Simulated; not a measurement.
# N2Ho2, r2SCAN with spin-orbit coupling: a self-consistent calculation at fixed positions

Program: an electronic-structure code (development build), plane waves with its own PAW datasets. The cell is a known structure type with other elements put in, at an estimated volume. It was generated, and needn't be a real material.

## Input

Lengths are in Å, energies in eV and positions fractional. Keys for the starting density, mixing and convergence are left out.

```yaml
crystal:
  lattice:
    - [0.0, 4.955624, 4.955624]
    - [2.477812, 0.0, 2.477812]
    - [2.477812, 2.477812, 0.0]
  atoms:
    - { symbol: "N", position: [0.25, 0.5, 0.5] }
    - { symbol: "N", position: [0.75, 0.5, 0.5] }
    - { symbol: Ho, position: [0.0, 0.0, 0.0], spin: 4, spin_axis: [0.70711, 0.70711, 0.0] }
    - { symbol: Ho, position: [0.5, 0.0, 0.0], spin: 4, spin_axis: [0.70711, 0.70711, 0.0] }
kpoints:
  mp_grid: { grid: [3, 6, 6], shift: [0.0, 0.0, 0.0] }
magnetization:
  noncollinear: true
  spin_orbit: true
scf:
  occupations: { method: gaussian, width: 0.0582 }
hamiltonian:
  pseudopotentials: { kind: paw_fr }
  xc: r2scan
basis:
  ecutwfc: 500
```

## Result

- Free energy: -23398.9723 eV per cell, -5849.7431 eV per atom (its zero depends on the PAW datasets)
- Energy extrapolated to zero smearing: -23398.9722 eV per cell
- Valence electrons: 52
- k-points at the start of the run: 108 (the crystal's symmetry wasn't imposed)
- Spin: spinor wavefunctions
- Total spin moment of the cell: about (5.6, 5.6, 0.0) μB

Electrons near each atom are the smooth valence density's integral over a sphere (radii in Å: N 1.02, Ho 1.40). The spheres may overlap, only waves up to 11 Å⁻¹ are summed, and the values aren't ionic charges. The spin moments are the program's own, under a smooth weight round each atom that overlaps its neighbours', so an atom can show some of a neighbour's spin and they needn't add up to the total.

| Atom | Electrons | Spin moment (x, y, z), μB |
|---|---|---|
| N 1 | 4.84 | 0.03, 0.03, 0.00 |
| N 2 | 4.84 | 0.03, 0.03, 0.00 |
| Ho 3 | 18.85 | 2.69, 2.69, 0.00 |
| Ho 4 | 18.85 | 2.69, 2.69, 0.00 |

Long-wave Fourier components of the smooth valence density, as its integral over the cell times exp(-iG·r), in electrons:

| h k l | d, Å | Re | Im |
|---|---|---|---|
| 0 0 1 | 2.861 | 19.2 | 0.00 |
| 0 1 0 | 2.861 | 19.2 | 0.00 |
| 2 0 0 | 2.861 | 19.2 | 0.00 |
| 2 1 1 | 2.861 | 19.2 | 0.00 |
| 0 1 1 | 2.478 | 29.0 | 0.00 |
| 2 0 1 | 2.478 | 29.0 | 0.00 |
| 2 1 0 | 2.478 | 29.0 | 0.00 |
| 0 1 -1 | 1.752 | 18.4 | 0.00 |
| 2 0 -1 | 1.752 | 18.4 | 0.00 |
| 2 1 2 | 1.752 | 18.4 | 0.00 |
| 2 2 1 | 1.752 | 18.4 | 0.00 |
| 2 -1 0 | 1.752 | 18.4 | 0.00 |
| 4 1 1 | 1.752 | 18.4 | 0.00 |
| 0 1 2 | 1.494 | 9.92 | 0.00 |

A later search on this cell and these settings reached a state 2.3 meV per atom lower, so the state above isn't the ground state. An open f shell has many self-consistent states, and a run often ends in a higher one.
